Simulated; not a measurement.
# K6B2P3, PBE: a self-consistent calculation at fixed positions

Program: an electronic-structure code (development build), plane waves with its own PAW datasets. The cell is a crystal's, with a point defect. It was generated, and needn't be a real material.

## Input

Lengths are in Å, energies in eV and positions fractional. Keys for the starting density, mixing and convergence are left out.

```yaml
crystal:
  lattice:
    - [4.73678, 4.702527, 0.113797]
    - [4.673338, -4.635747, -0.127547]
    - [3.256719, -0.205328, -8.60578]
  atoms:
    - { symbol: K, position: [0.159141, 0.265571, 0.528148] }
    - { symbol: K, position: [0.747939, 0.839908, 0.99125] }
    - { symbol: K, position: [0.855556, 0.730602, 0.492609] }
    - { symbol: K, position: [0.266612, 0.129676, 0.02014] }
    - { symbol: B, position: [0.70602, 0.296369, 0.737393] }
    - { symbol: B, position: [0.295681, 0.702226, 0.251984] }
    - { symbol: K, position: [0.365824, 0.658748, 0.735122] }
    - { symbol: K, position: [0.664157, 0.337729, 0.247858] }
    - { symbol: P, position: [0.839736, 0.416819, 0.856644] }
    - { symbol: P, position: [0.399929, 0.833647, 0.363128] }
    - { symbol: P, position: [0.138057, 0.599937, 0.143201] }
kpoints:
  mp_grid: { grid: [3, 3, 2], shift: [0.5, 0.5, 0.0] }
magnetization:
  spin_polarized: false
scf:
  occupations: { method: gaussian, width: 0.0176 }
hamiltonian:
  pseudopotentials: { kind: paw }
  xc: pbe
basis:
  ecutwfc: 420
```

## Result

- Free energy: -11806.5433 eV per cell, -1073.3221 eV per atom (its zero depends on the PAW datasets)
- Energy extrapolated to zero smearing: -11806.5418 eV per cell
- Valence electrons: 75
- k-points at the start of the run: 10
- Spin: not polarised

Electrons near each atom are the smooth valence density's integral over a sphere (radii in Å: K 1.40, B 1.15, P 1.39). The spheres may overlap, only waves up to 11 Å⁻¹ are summed, and the values aren't ionic charges.

| Atom | Electrons |
|---|---|
| K 1 | 7.82 |
| K 2 | 7.83 |
| K 3 | 7.83 |
| K 4 | 7.82 |
| B 5 | 2.46 |
| B 6 | 3.00 |
| K 7 | 7.82 |
| K 8 | 7.81 |
| P 9 | 4.49 |
| P 10 | 4.67 |
| P 11 | 4.54 |

Long-wave Fourier components of the smooth valence density, as its integral over the cell times exp(-iG·r), in electrons:

| h k l | d, Å | Re | Im |
|---|---|---|---|
| 0 0 1 | 8.592 | 1.87 | -2.95 |
| 1 0 0 | 6.502 | -0.96 | -1.59 |
| 0 1 0 | 6.300 | -6.94 | 4.69 |
| 0 1 1 | 5.975 | 4.62 | -4.05 |
| 1 0 1 | 5.864 | -3.69 | 4.08 |
| 1 0 -1 | 4.697 | -4.19 | 0.88 |
| 1 -1 0 | 4.664 | 1.80 | -0.97 |
| 1 1 1 | 4.641 | 2.98 | 0.90 |
| 0 1 -1 | 4.496 | 6.62 | 0.54 |
| 1 1 0 | 4.396 | -5.00 | -4.37 |
| 0 0 2 | 4.296 | 6.30 | -1.15 |
| 1 -1 -1 | 4.192 | 7.18 | -6.47 |
| 0 1 2 | 4.155 | 11.4 | 2.59 |
| 1 0 2 | 4.029 | 6.45 | -2.85 |

This state isn't known to be the ground state.
